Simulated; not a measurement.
# InKRb2F6, PBE: a self-consistent calculation at fixed positions

Program: an electronic-structure code (development build), plane waves with its own PAW datasets. The cell is disordered. It was generated, and needn't be a real material.

## Input

Lengths are in Å, energies in eV and positions fractional. Keys for the starting density, mixing and convergence are left out.

```yaml
crystal:
  lattice:
    - [4.930544, -0.094877, -0.463215]
    - [0.072118, 5.834445, -0.60194]
    - [-0.411711, 0.256768, 6.534447]
  atoms:
    - { symbol: In, position: [0.532954, 0.436018, 0.756947] }
    - { symbol: K, position: [0.099711, 0.51094, 0.150916] }
    - { symbol: Rb, position: [0.932561, 0.108214, 0.500784] }
    - { symbol: Rb, position: [0.647601, 0.948965, 0.957666] }
    - { symbol: F, position: [0.988519, 0.583451, 0.746375] }
    - { symbol: F, position: [0.446249, 0.193886, 0.268364] }
    - { symbol: F, position: [0.223107, 0.224179, 0.87022] }
    - { symbol: F, position: [0.303102, 0.90827, 0.286856] }
    - { symbol: F, position: [0.453411, 0.686999, 0.453013] }
    - { symbol: F, position: [0.176737, 0.073894, 0.091369] }
kpoints:
  mp_grid: { grid: [4, 3, 3], shift: [0.0, 0.5, 0.0] }
magnetization:
  spin_polarized: false
scf:
  occupations: { method: fermi_dirac }
  lower_state_search: "off"
hamiltonian:
  pseudopotentials: { kind: paw }
  xc: pbe
basis:
  ecutwfc: 420
```

## Result

- Free energy: -18516.4756 eV per cell, -1851.6476 eV per atom (its zero depends on the PAW datasets)
- Energy extrapolated to zero smearing: -18516.4247 eV per cell
- Valence electrons: 82
- k-points at the start of the run: 19
- Spin: not polarised

Electrons near each atom are the smooth valence density's integral over a sphere (radii in Å: In 1.40, K 1.40, Rb 1.40, F 0.96). The spheres may overlap, only waves up to 11 Å⁻¹ are summed, and the values aren't ionic charges.

| Atom | Electrons |
|---|---|
| In 1 | 11.32 |
| K 2 | 7.89 |
| Rb 3 | 7.49 |
| Rb 4 | 7.50 |
| F 5 | 6.65 |
| F 6 | 6.72 |
| F 7 | 6.69 |
| F 8 | 6.60 |
| F 9 | 6.60 |
| F 10 | 6.65 |

Long-wave Fourier components of the smooth valence density, as its integral over the cell times exp(-iG·r), in electrons:

| h k l | d, Å | Re | Im |
|---|---|---|---|
| 0 0 1 | 6.458 | 5.92 | -0.17 |
| 0 1 0 | 5.854 | 1.07 | -8.67 |
| 1 0 0 | 4.892 | -6.36 | -15.9 |
| 0 1 -1 | 4.483 | 0.48 | 9.79 |
| 1 0 -1 | 4.232 | 17.3 | -6.56 |
| 0 1 1 | 4.204 | 5.45 | -23.0 |
| 1 -1 0 | 3.767 | 4.46 | -2.96 |
| 1 1 0 | 3.740 | -4.84 | -3.63 |
| 1 0 1 | 3.635 | -8.45 | -3.89 |
| 1 1 -1 | 3.489 | -12.2 | 2.53 |
| 1 -1 -1 | 3.372 | 2.45 | -16.7 |
| 0 0 2 | 3.229 | -10.8 | 5.34 |
| 1 -1 1 | 3.147 | 2.19 | 5.77 |
| 1 1 1 | 3.032 | -21.5 | 6.37 |

This state isn't known to be the ground state.
